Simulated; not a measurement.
# Pb2Ti2O6, PBE +U: a self-consistent calculation at fixed positions

Program: an electronic-structure code (development build), plane waves with its own PAW datasets. The cell matches entry 2107534 of the Crystallography Open Database, at 1.035 times its volume per atom.

## Input

Lengths are in Å, energies in eV and positions fractional. Keys for the starting density, mixing and convergence are left out.

```yaml
crystal:
  lattice:
    - [4.01957207, 0.0, 4.01957207]
    - [0.0, 4.01957207, 0.0]
    - [4.01957207, 0.0, -4.01957207]
  atoms:
    - { symbol: Pb, position: [0.0, 0.0, 0.0] }
    - { symbol: Pb, position: [0.5, 0.0, 0.5] }
    - { symbol: Ti, position: [0.0, 0.5, 0.5] }
    - { symbol: Ti, position: [0.5, 0.5, 0.0] }
    - { symbol: O, position: [0.25, 0.5, 0.75] }
    - { symbol: O, position: [0.75, 0.5, 0.25] }
    - { symbol: O, position: [0.0, 0.0, 0.5] }
    - { symbol: O, position: [0.5, 0.0, 0.0] }
    - { symbol: O, position: [0.25, 0.5, 0.25] }
    - { symbol: O, position: [0.75, 0.5, 0.75] }
kpoints:
  mp_grid: { grid: [3, 5, 3], shift: [0.5, 0.0, 0.5] }
magnetization:
  spin_polarized: true
scf:
  occupations: { method: fermi_dirac }
hamiltonian:
  pseudopotentials: { kind: paw }
  xc: pbe
  hubbard:
    projectors: all-electron-ortho-atomic
    sites: [{ species: Ti, l: d, u_eff: 3.56 }]
basis:
  ecutwfc: 420
```

## Result

- Free energy: -32218.5546 eV per cell, -3221.8555 eV per atom (its zero depends on the PAW datasets)
- Energy extrapolated to zero smearing: -32218.5545 eV per cell
- Valence electrons: 88
- k-points at the start of the run: 9
- Spin: collinear, with every site's spin moment under 0.01 μB

Electrons near each atom are the smooth valence density's integral over a sphere (radii in Å: Pb 1.40, Ti 1.40, O 0.95). The spheres may overlap, only waves up to 11 Å⁻¹ are summed, and the values aren't ionic charges.

| Atom | Electrons |
|---|---|
| Pb 1 | 11.75 |
| Pb 2 | 11.75 |
| Ti 3 | 11.48 |
| Ti 4 | 11.48 |
| O 5 | 5.67 |
| O 6 | 5.67 |
| O 7 | 5.67 |
| O 8 | 5.67 |
| O 9 | 5.67 |
| O 10 | 5.67 |

Long-wave Fourier components of the smooth valence density, as its integral over the cell times exp(-iG·r), in electrons:

| h k l | d, Å | Re | Im |
|---|---|---|---|
| 0 1 0 | 4.020 | -8.59 | 0.00 |
| 1 0 1 | 4.020 | -8.60 | 0.00 |
| 1 0 -1 | 4.020 | -8.60 | 0.00 |
| 0 0 2 | 2.842 | 18.9 | 0.00 |
| 1 1 1 | 2.842 | 18.9 | 0.00 |
| 1 1 -1 | 2.842 | 18.9 | 0.00 |
| 1 -1 1 | 2.842 | 18.9 | 0.00 |
| 1 -1 -1 | 2.842 | 18.9 | 0.00 |
| 2 0 0 | 2.842 | 18.9 | 0.00 |
| 0 1 2 | 2.321 | 21.5 | 0.00 |
| 0 1 -2 | 2.321 | 21.5 | 0.00 |
| 2 1 0 | 2.321 | 21.5 | 0.00 |
| 2 -1 0 | 2.321 | 21.5 | 0.00 |
| 0 2 0 | 2.010 | 36.5 | 0.00 |

This state isn't known to be the ground state.
